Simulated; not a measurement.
# OsZnBa2O6, PBE +U with spin-orbit coupling: a self-consistent calculation at fixed positions

Program: an electronic-structure code (development build), plane waves with its own PAW datasets. The cell is a known structure type with other elements put in, at an estimated volume. It was generated, and needn't be a real material.

## Input

Lengths are in Å, energies in eV and positions fractional. Keys for the starting density, mixing and convergence are left out.

```yaml
crystal:
  lattice:
    - [0.0, 4.0262287, 4.0262287]
    - [4.0262287, 0.0, 4.0262287]
    - [4.0262287, 4.0262287, 0.0]
  atoms:
    - { symbol: Os, position: [0.0, 0.0, 0.0] }
    - { symbol: Zn, position: [0.5, 0.5, 0.5] }
    - { symbol: Ba, position: [0.25, 0.25, 0.25] }
    - { symbol: Ba, position: [0.75, 0.75, 0.75] }
    - { symbol: O, position: [0.763273668, 0.236726332, 0.236726332] }
    - { symbol: O, position: [0.236726332, 0.763273668, 0.763273668] }
    - { symbol: O, position: [0.236726332, 0.763273668, 0.236726332] }
    - { symbol: O, position: [0.763273668, 0.236726332, 0.763273668] }
    - { symbol: O, position: [0.236726332, 0.236726332, 0.763273668] }
    - { symbol: O, position: [0.763273668, 0.763273668, 0.236726332] }
kpoints:
  mp_grid: { grid: [4, 4, 4], shift: [0.0, 0.0, 0.0] }
magnetization:
  noncollinear: true
  spin_orbit: true
scf:
  occupations: { method: gaussian, width: 0.0203 }
hamiltonian:
  pseudopotentials: { kind: paw_fr }
  xc: pbe
  hubbard:
    projectors: all-electron-ortho-atomic
    sites: [{ species: Os, l: d, u_eff: 2.39 }]
basis:
  ecutwfc: 420
```

## Result

- Free energy: -30047.6285 eV per cell, -3004.7629 eV per atom (its zero depends on the PAW datasets)
- Energy extrapolated to zero smearing: -30047.6285 eV per cell
- Valence electrons: 84
- k-points at the start of the run: 36 (the crystal's symmetry wasn't imposed)
- Spin: spinor wavefunctions, with every site's spin moment under 0.01 μB

Electrons near each atom are the smooth valence density's integral over a sphere (radii in Å: Os 1.40, Zn 1.40, Ba 1.40, O 0.95). The spheres may overlap, only waves up to 11 Å⁻¹ are summed, and the values aren't ionic charges.

| Atom | Electrons |
|---|---|
| Os 1 | 15.98 |
| Zn 2 | 11.42 |
| Ba 3 | 7.40 |
| Ba 4 | 7.40 |
| O 5 | 5.73 |
| O 6 | 5.73 |
| O 7 | 5.73 |
| O 8 | 5.73 |
| O 9 | 5.73 |
| O 10 | 5.73 |

Eigenvalues of the Hubbard occupation matrices (spin and orbital together):

- Os 1 5d: 0.45 0.45 0.45 0.45 0.46 0.46 0.61 0.61 0.91 0.91

Long-wave Fourier components of the smooth valence density, as its integral over the cell times exp(-iG·r), in electrons:

| h k l | d, Å | Re | Im |
|---|---|---|---|
| 0 0 1 | 4.649 | 4.76 | 0.00 |
| 0 1 0 | 4.649 | 4.76 | 0.00 |
| 1 0 0 | 4.649 | 4.76 | 0.00 |
| 1 1 1 | 4.649 | 4.76 | 0.00 |
| 0 1 1 | 4.026 | 20.6 | 0.00 |
| 1 0 1 | 4.026 | 20.6 | 0.00 |
| 1 1 0 | 4.026 | 20.6 | 0.00 |
| 0 1 -1 | 2.847 | 14.3 | 0.00 |
| 1 0 -1 | 2.847 | 14.3 | 0.00 |
| 1 1 2 | 2.847 | 14.2 | 0.00 |
| 1 2 1 | 2.847 | 14.2 | 0.00 |
| 1 -1 0 | 2.847 | 14.3 | 0.00 |
| 2 1 1 | 2.847 | 14.2 | 0.00 |
| 0 1 2 | 2.428 | -1.13 | 0.00 |

A later search on this cell and these settings reached a state 24 meV per atom lower, so the state above isn't the ground state.
